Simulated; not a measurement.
# Ti2Hg2, LDA +U: a self-consistent calculation at fixed positions

Program: an electronic-structure code (development build), plane waves with its own PAW datasets. The cell is a known structure type with other elements put in, then strained and with its atoms displaced. It was generated, and needn't be a real material.

## Input

Lengths are in Å, energies in eV and positions fractional. Keys for the starting density, mixing and convergence are left out.

```yaml
crystal:
  lattice:
    - [3.040273, 0.093985, -0.053788]
    - [0.093985, 3.022964, 0.042696]
    - [-0.165846, 0.131646, 9.259082]
  atoms:
    - { symbol: Ti, position: [0.97763, 0.441995, 0.605056], spin: 1, spin_axis: [-0.01791, 0.01421, 0.99974] }
    - { symbol: Ti, position: [0.557958, 0.939575, 0.40467], spin: -1, spin_axis: [-0.01791, 0.01421, 0.99974] }
    - { symbol: Hg, position: [0.9724, 0.466715, 0.129385] }
    - { symbol: Hg, position: [0.505848, 0.987509, 0.883587] }
kpoints:
  mp_grid: { grid: [6, 6, 2], shift: [0.5, 0.5, 0.0] }
magnetization:
  noncollinear: true
  spin_orbit: false
scf:
  occupations: { method: cold, width: 0.1975 }
hamiltonian:
  pseudopotentials: { kind: paw }
  xc: lda
  hubbard:
    projectors: all-electron-ortho-atomic
    sites: [{ species: Ti, l: d, u_eff: 3.6 }]
basis:
  ecutwfc: 420
```

## Result

- Free energy: -31938.2641 eV per cell, -7984.5660 eV per atom (its zero depends on the PAW datasets)
- Energy extrapolated to zero smearing: -31938.2639 eV per cell
- Valence electrons: 64
- k-points at the start of the run: 72
- Spin: spinor wavefunctions
- Total spin moment of the cell: about (0.0, 0.0, -0.4) μB

Electrons near each atom are the smooth valence density's integral over a sphere (radii in Å: Ti 1.40, Hg 1.40). The spheres may overlap, only waves up to 11 Å⁻¹ are summed, and the values aren't ionic charges. The spin moments are the program's own, under a smooth weight round each atom that overlaps its neighbours', so an atom can show some of a neighbour's spin and they needn't add up to the total.

| Atom | Electrons | Spin moment (x, y, z), μB |
|---|---|---|
| Ti 1 | 10.78 | -0.02, 0.02, 1.16 |
| Ti 2 | 10.82 | 0.03, -0.02, -1.40 |
| Hg 3 | 18.60 | 0.00, 0.00, 0.00 |
| Hg 4 | 18.60 | 0.00, 0.00, 0.00 |

Eigenvalues of the Hubbard occupation matrices (spin and orbital together):

- Ti 1 3d: 0.07 0.10 0.12 0.14 0.16 0.17 0.21 0.28 0.78 0.84
- Ti 2 3d: 0.05 0.07 0.09 0.11 0.12 0.15 0.18 0.65 0.71 0.78

Long-wave Fourier components of the smooth valence density, as its integral over the cell times exp(-iG·r), in electrons:

| h k l | d, Å | Re | Im |
|---|---|---|---|
| 0 0 1 | 9.252 | 8.90 | -0.56 |
| 0 0 2 | 4.626 | 6.75 | -0.41 |
| 0 0 3 | 3.084 | -12.9 | 1.71 |
| 1 0 0 | 3.034 | 0.20 | 6.31 |
| 0 1 0 | 3.018 | 0.22 | -1.52 |
| 1 0 -1 | 2.915 | -2.92 | 7.71 |
| 0 1 1 | 2.895 | 1.17 | 7.79 |
| 1 0 1 | 2.852 | 1.16 | -9.78 |
| 0 1 -1 | 2.844 | 0.06 | -10.0 |
| 1 0 -2 | 2.581 | -2.57 | 34.1 |
| 0 1 2 | 2.563 | -5.02 | 32.8 |
| 1 0 2 | 2.495 | -2.07 | -30.9 |
| 0 1 -2 | 2.493 | 9.57 | -30.9 |
| 0 0 4 | 2.313 | -27.9 | 4.19 |

A later search on this cell and these settings reached a lower state, so the state above isn't the ground state.
